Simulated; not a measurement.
# Mg2Fe4O8, PBE: a self-consistent calculation at fixed positions

Program: an electronic-structure code (development build), plane waves with its own PAW datasets. The cell is a slab in vacuum. It was generated, and needn't be a real material.

## Input

Lengths are in Å, energies in eV and positions fractional. Keys for the starting density, mixing and convergence are left out.

```yaml
crystal:
  lattice:
    - [6.165325, 0.0, 0.0]
    - [0.041223, -6.165391, 0.0]
    - [0.0, 0.0, 15.4761]
  atoms:
    - { symbol: Mg, position: [0.810923, 0.223095, 0.096997] }
    - { symbol: Mg, position: [0.796992, 0.71791, 0.234193] }
    - { symbol: Fe, position: [0.280608, 0.954904, 0.165919] }
    - { symbol: Fe, position: [0.266798, 0.462345, 0.167483] }
    - { symbol: Fe, position: [0.561559, 0.705324, 0.037874] }
    - { symbol: Fe, position: [0.065731, 0.694631, 0.042768] }
    - { symbol: O, position: [0.300278, 0.435584, 0.028918] }
    - { symbol: O, position: [0.778781, 0.444456, 0.032646] }
    - { symbol: O, position: [0.02193, 0.725321, 0.165482] }
    - { symbol: O, position: [0.016679, 0.188168, 0.163521] }
    - { symbol: O, position: [0.317433, 0.973507, 0.033438] }
    - { symbol: O, position: [0.806433, 0.95085, 0.034488] }
    - { symbol: O, position: [0.520934, 0.69652, 0.178256] }
    - { symbol: O, position: [0.521403, 0.217814, 0.175265] }
kpoints:
  mp_grid: { grid: [3, 3, 1], shift: [0.5, 0.5, 0.0] }
magnetization:
  spin_polarized: false
scf:
  occupations: { method: fermi_dirac }
  lower_state_search: "off"
hamiltonian:
  pseudopotentials: { kind: paw }
  xc: pbe
basis:
  ecutwfc: 420
```

## Result

- Free energy: -26293.7007 eV per cell, -1878.1215 eV per atom (its zero depends on the PAW datasets)
- Energy extrapolated to zero smearing: -26293.2377 eV per cell
- Valence electrons: 132
- k-points at the start of the run: 5
- Spin: not polarised

Electrons near each atom are the smooth valence density's integral over a sphere (radii in Å: Mg 1.40, Fe 1.40, O 0.95). The spheres may overlap, only waves up to 11 Å⁻¹ are summed, and the values aren't ionic charges.

| Atom | Electrons |
|---|---|
| Mg 1 | 11.16 |
| Mg 2 | 9.64 |
| Fe 3 | 15.31 |
| Fe 4 | 15.22 |
| Fe 5 | 15.16 |
| Fe 6 | 15.33 |
| O 7 | 5.35 |
| O 8 | 5.57 |
| O 9 | 5.69 |
| O 10 | 5.61 |
| O 11 | 5.36 |
| O 12 | 5.48 |
| O 13 | 5.57 |
| O 14 | 5.44 |

Long-wave Fourier components of the smooth valence density, as the integral over the cell of the density times exp(-iG·r), in electrons:

| h k l | d, Å | Re | Im |
|---|---|---|---|
| 0 0 1 | 15.476 | 90.1 | -76.0 |
| 0 0 2 | 7.738 | 14.2 | -79.7 |
| 0 1 0 | 6.165 | -8.26 | 26.1 |
| 1 0 0 | 6.165 | 0.33 | -11.8 |
| 0 1 1 | 5.728 | 3.94 | 21.2 |
| 0 1 -1 | 5.728 | -17.2 | 16.1 |
| 1 0 1 | 5.727 | -11.1 | -6.88 |
| 1 0 -1 | 5.727 | 11.8 | -5.97 |
| 0 0 3 | 5.159 | -16.5 | -30.2 |
| 0 1 2 | 4.822 | 1.97 | 12.0 |
| 0 1 -2 | 4.822 | -11.5 | 7.88 |
| 1 0 2 | 4.822 | -13.7 | 7.19 |
| 1 0 -2 | 4.822 | 15.1 | 9.61 |
| 1 1 0 | 4.374 | 0.47 | -0.52 |

This state isn't known to be the ground state. Spin polarisation was switched off, and a magnetic state may lie much lower.
